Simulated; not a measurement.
# Sr4Ga2, r2SCAN: a self-consistent calculation at fixed positions

Program: an electronic-structure code (development build), plane waves with its own PAW datasets. The cell is a known structure type with other elements put in, then strained and with its atoms displaced. It was generated, and needn't be a real material.

## Input

Lengths are in Å, energies in eV and positions fractional. Keys for the starting density, mixing and convergence are left out.

```yaml
crystal:
  lattice:
    - [0.008341, 4.81089, -0.02393]
    - [4.788943, 0.008341, -0.031132]
    - [2.450954, 2.449827, -7.969582]
  atoms:
    - { symbol: Sr, position: [0.52343, 0.005897, 0.98544] }
    - { symbol: Sr, position: [0.008461, 0.52134, 0.997043] }
    - { symbol: Sr, position: [0.313131, 0.319865, 0.348132] }
    - { symbol: Sr, position: [0.688191, 0.690577, 0.637111] }
    - { symbol: Ga, position: [0.154864, 0.106515, 0.743728] }
    - { symbol: Ga, position: [0.849808, 0.829439, 0.281897] }
kpoints:
  mp_grid: { grid: [4, 4, 3], shift: [0.0, 0.0, 0.0] }
magnetization:
  spin_polarized: false
scf:
  occupations: { method: fermi_dirac }
  lower_state_search: "off"
hamiltonian:
  pseudopotentials: { kind: paw }
  xc: r2scan
basis:
  ecutwfc: 500
```

## Result

- Free energy: -21801.1905 eV per cell, -3633.5318 eV per atom (its zero depends on the PAW datasets)
- Energy extrapolated to zero smearing: -21801.0978 eV per cell
- Valence electrons: 66
- k-points at the start of the run: 26
- Spin: not polarised

Electrons near each atom are the smooth valence density's integral over a sphere (radii in Å: Sr 1.40, Ga 1.40). The spheres may overlap, only waves up to 11 Å⁻¹ are summed, and the values aren't ionic charges.

| Atom | Electrons |
|---|---|
| Sr 1 | 8.18 |
| Sr 2 | 8.17 |
| Sr 3 | 8.03 |
| Sr 4 | 8.05 |
| Ga 5 | 12.04 |
| Ga 6 | 11.99 |

Long-wave Fourier components of the smooth valence density, as its integral over the cell times exp(-iG·r), in electrons:

| h k l | d, Å | Re | Im |
|---|---|---|---|
| 0 0 1 | 7.941 | 3.75 | 0.71 |
| 1 0 1 | 4.617 | 9.73 | -1.72 |
| 0 1 1 | 4.601 | 8.51 | 2.91 |
| 1 0 0 | 4.591 | 7.60 | 0.48 |
| 0 1 0 | 4.568 | 8.68 | 3.70 |
| 0 0 2 | 3.971 | -11.1 | 4.38 |
| 1 0 2 | 3.578 | -3.89 | 3.33 |
| 0 1 2 | 3.575 | -5.27 | 1.35 |
| 1 0 -1 | 3.543 | -6.80 | -0.81 |
| 0 1 -1 | 3.529 | -5.37 | -5.34 |
| 1 1 1 | 3.400 | 19.1 | 3.48 |
| 1 -1 0 | 3.388 | 18.9 | -3.69 |
| 1 1 2 | 3.144 | -14.3 | 0.47 |
| 1 -1 -1 | 3.119 | -19.2 | 1.28 |

This state isn't known to be the ground state.
